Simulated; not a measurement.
# Cu2La2Sb4, LDA: a self-consistent calculation at fixed positions

Program: an electronic-structure code (development build), plane waves with its own PAW datasets. The cell is disordered. It was generated, and needn't be a real material.

## Input

Lengths are in Å, energies in eV and positions fractional. Keys for the starting density, mixing and convergence are left out.

```yaml
crystal:
  lattice:
    - [6.023482, 0.203783, 0.819455]
    - [-0.095773, 5.040236, 0.08407]
    - [-0.063715, -0.182778, 6.585188]
  atoms:
    - { symbol: Cu, position: [0.028142, 0.618396, 0.401414] }
    - { symbol: Cu, position: [0.440576, 0.96395, 0.303616] }
    - { symbol: La, position: [0.548586, 0.531953, 0.612361] }
    - { symbol: La, position: [0.106502, 0.063534, 0.713803] }
    - { symbol: Sb, position: [0.560457, 0.035761, 0.898358] }
    - { symbol: Sb, position: [0.454029, 0.462398, 0.155075] }
    - { symbol: Sb, position: [0.002069, 0.117979, 0.25829] }
    - { symbol: Sb, position: [0.856084, 0.696262, 0.048093] }
kpoints:
  mp_grid: { grid: [3, 4, 3], shift: [0.5, 0.5, 0.5] }
magnetization:
  spin_polarized: false
scf:
  occupations: { method: fermi_dirac }
  lower_state_search: "off"
hamiltonian:
  pseudopotentials: { kind: paw }
  xc: lda
basis:
  ecutwfc: 420
```

## Result

- Free energy: -50607.4510 eV per cell, -6325.9314 eV per atom (its zero depends on the PAW datasets)
- Energy extrapolated to zero smearing: -50607.3660 eV per cell
- Valence electrons: 120
- k-points at the start of the run: 18
- Spin: not polarised

Electrons near each atom are the smooth valence density's integral over a sphere (radii in Å: Cu 1.40, La 1.40, Sb 1.40). The spheres may overlap, only waves up to 11 Å⁻¹ are summed, and the values aren't ionic charges.

| Atom | Electrons |
|---|---|
| Cu 1 | 18.50 |
| Cu 2 | 18.52 |
| La 3 | 8.26 |
| La 4 | 8.25 |
| Sb 5 | 13.39 |
| Sb 6 | 13.28 |
| Sb 7 | 13.21 |
| Sb 8 | 13.31 |

Long-wave Fourier components of the smooth valence density, as its integral over the cell times exp(-iG·r), in electrons:

| h k l | d, Å | Re | Im |
|---|---|---|---|
| 0 0 1 | 6.537 | 0.86 | -33.3 |
| 1 0 0 | 6.034 | -3.91 | -1.14 |
| 0 1 0 | 5.041 | 8.69 | 11.8 |
| 1 0 1 | 4.737 | -20.9 | 9.38 |
| 1 0 -1 | 4.182 | -5.57 | 18.2 |
| 0 1 -1 | 4.017 | 0.05 | -5.50 |
| 0 1 1 | 3.967 | 12.6 | -2.08 |
| 1 1 0 | 3.904 | -17.0 | 3.45 |
| 1 -1 0 | 3.834 | -4.72 | -12.8 |
| 1 1 1 | 3.461 | -3.46 | 12.6 |
| 1 -1 1 | 3.443 | 11.6 | 8.19 |
| 0 0 2 | 3.268 | -12.5 | 13.2 |
| 1 1 -1 | 3.253 | -1.78 | -0.17 |
| 1 -1 -1 | 3.186 | 15.0 | -5.01 |

This state isn't known to be the ground state.
